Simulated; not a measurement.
# F6CdTi, PBE0: a self-consistent calculation at fixed positions

Program: an electronic-structure code (development build), plane waves with its own PAW datasets. The cell is strained, with displaced atoms. It was generated, and needn't be a real material.

## Input

Lengths are in Å, energies in eV and positions fractional. Keys for the starting density, mixing and convergence are left out.

```yaml
crystal:
  lattice:
    - [5.702698, 0.060498, 0.01901]
    - [-2.798956, 4.513756, -0.079078]
    - [-2.817109, 1.413526, 4.682247]
  atoms:
    - { symbol: F, position: [0.370352, 0.952893, 0.214808] }
    - { symbol: F, position: [0.033742, 0.232339, 0.214743] }
    - { symbol: F, position: [0.7957, 0.62508, 0.228737] }
    - { symbol: F, position: [0.612348, 0.027024, 0.796955] }
    - { symbol: F, position: [0.968822, 0.76645, 0.821005] }
    - { symbol: F, position: [0.224449, 0.399086, 0.795584] }
    - { symbol: Cd, position: [0.999149, 0.020148, 0.983979] }
    - { symbol: Ti, position: [0.496935, 0.488818, 0.500911] }
kpoints:
  mp_grid: { grid: [2, 3, 2], shift: [0, 0, 0] }
magnetization:
  spin_polarized: false
scf:
  occupations: { method: fermi_dirac }
hamiltonian:
  pseudopotentials: { kind: paw }
  xc: pbe0
basis:
  ecutwfc: 420
```

## Result

The hybrid ran on the mesh above. Its free energy and density were then corrected to a 4×4×4 mesh, by adding the change that a PBE run showed between the two meshes.

- Free energy: -15600.5171 eV per cell, -1950.0646 eV per atom (its zero depends on the PAW datasets)
- Valence electrons: 74
- k-points at the start of the run: 8
- Spin: not polarised

Electrons near each atom are the smooth valence density's integral over a sphere (radii in Å: F 0.96, Cd 1.40, Ti 1.40). The spheres may overlap, only waves up to 11 Å⁻¹ are summed, and the values aren't ionic charges.

| Atom | Electrons |
|---|---|
| F 1 | 6.69 |
| F 2 | 6.69 |
| F 3 | 6.67 |
| F 4 | 6.71 |
| F 5 | 6.75 |
| F 6 | 6.74 |
| Cd 7 | 20.01 |
| Ti 8 | 9.71 |

Long-wave Fourier components of the smooth valence density, as the integral over the cell of the density times exp(-iG·r), in electrons:

| h k l | d, Å | Re | Im |
|---|---|---|---|
| 0 0 1 | 4.713 | 17.7 | 0.90 |
| 1 0 0 | 4.597 | 13.7 | -0.88 |
| 1 -1 -1 | 4.499 | 13.1 | 1.06 |
| 0 1 0 | 4.363 | 11.5 | -1.09 |
| 1 0 -1 | 4.034 | 24.6 | -0.24 |
| 1 -1 0 | 4.002 | 22.3 | 1.73 |
| 0 1 1 | 3.769 | 23.6 | 0.57 |
| 2 -1 -1 | 2.851 | 2.88 | -1.12 |
| 1 0 1 | 2.849 | 22.4 | -0.30 |
| 0 1 -1 | 2.832 | 21.3 | -1.21 |
| 1 -1 -2 | 2.813 | 20.7 | -2.46 |
| 1 1 0 | 2.699 | 3.95 | -0.41 |
| 1 -2 -1 | 2.650 | 6.34 | -0.36 |
| 1 -1 1 | 2.458 | 0.70 | 2.61 |

This state isn't known to be the ground state.
